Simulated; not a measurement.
# Pt4Gd2Sn2, PBE: a self-consistent calculation at fixed positions

Program: an electronic-structure code (development build), plane waves with its own PAW datasets. The cell is strained, with displaced atoms. It was generated, and needn't be a real material.

## Input

Lengths are in Å, energies in eV and positions fractional. Keys for the starting density, mixing and convergence are left out.

```yaml
crystal:
  lattice:
    - [2.273069, 3.90664, -0.01639]
    - [-2.260849, 3.899585, -0.034571]
    - [0.036374, -0.058864, 9.086428]
  atoms:
    - { symbol: Pt, position: [0.363057, 0.279062, 0.546362] }
    - { symbol: Pt, position: [0.637193, 0.672591, 0.069348] }
    - { symbol: Pt, position: [0.424755, 0.278891, 0.905047] }
    - { symbol: Pt, position: [0.677416, 0.589911, 0.418215] }
    - { symbol: Gd, position: [0.390107, 0.344805, 0.238842] }
    - { symbol: Gd, position: [0.659891, 0.690634, 0.740685] }
    - { symbol: Sn, position: [0.006136, 0.062896, 0.031657] }
    - { symbol: Sn, position: [0.10296, 0.97797, 0.512506] }
kpoints:
  mp_grid: { grid: [5, 5, 2], shift: [0.0, 0.0, 0.5] }
magnetization:
  spin_polarized: true
scf:
  occupations: { method: cold, width: 0.1186 }
hamiltonian:
  pseudopotentials: { kind: paw }
  xc: pbe
basis:
  ecutwfc: 420
```

## Result

- Free energy: -80808.3308 eV per cell, -10101.0413 eV per atom (its zero depends on the PAW datasets)
- Energy extrapolated to zero smearing: -80808.3313 eV per cell
- Valence electrons: 136
- k-points at the start of the run: 25
- Spin: collinear
- Total spin moment of the cell: about 14.3 μB

Electrons near each atom are the smooth valence density's integral over a sphere (radii in Å: Pt 1.40, Gd 1.40, Sn 1.40). The spheres may overlap, only waves up to 11 Å⁻¹ are summed, and the values aren't ionic charges. The spin moments are the program's own, from other spheres that don't overlap.

| Atom | Electrons | Spin moment, μB |
|---|---|---|
| Pt 1 | 17.39 | 0.00 |
| Pt 2 | 17.28 | 0.01 |
| Pt 3 | 17.12 | 0.01 |
| Pt 4 | 17.26 | 0.01 |
| Gd 5 | 15.93 | 6.88 |
| Gd 6 | 15.81 | 6.91 |
| Sn 7 | 12.64 | 0.00 |
| Sn 8 | 12.92 | 0.00 |

Long-wave Fourier components of the smooth valence density, as the integral over the cell of the density times exp(-iG·r), in electrons:

| h k l | d, Å | Re | Im |
|---|---|---|---|
| 0 0 1 | 9.086 | -1.63 | -2.64 |
| 0 0 2 | 4.543 | 27.1 | -2.60 |
| 1 0 0 | 3.926 | -33.9 | 2.16 |
| 0 1 0 | 3.915 | -15.0 | -8.49 |
| 1 1 0 | 3.903 | -9.50 | -9.07 |
| 0 1 -1 | 3.613 | 6.53 | -7.57 |
| 1 0 1 | 3.604 | -4.31 | 6.48 |
| 1 0 -1 | 3.603 | -0.83 | 8.34 |
| 1 1 -1 | 3.603 | 1.75 | 11.7 |
| 0 1 1 | 3.578 | -0.03 | 6.86 |
| 1 1 1 | 3.569 | 2.50 | -5.68 |
| 0 0 3 | 3.029 | -8.50 | -5.22 |
| 0 1 -2 | 2.986 | 8.69 | 1.09 |
| 1 1 -2 | 2.980 | 15.8 | -9.95 |

This state isn't known to be the ground state.
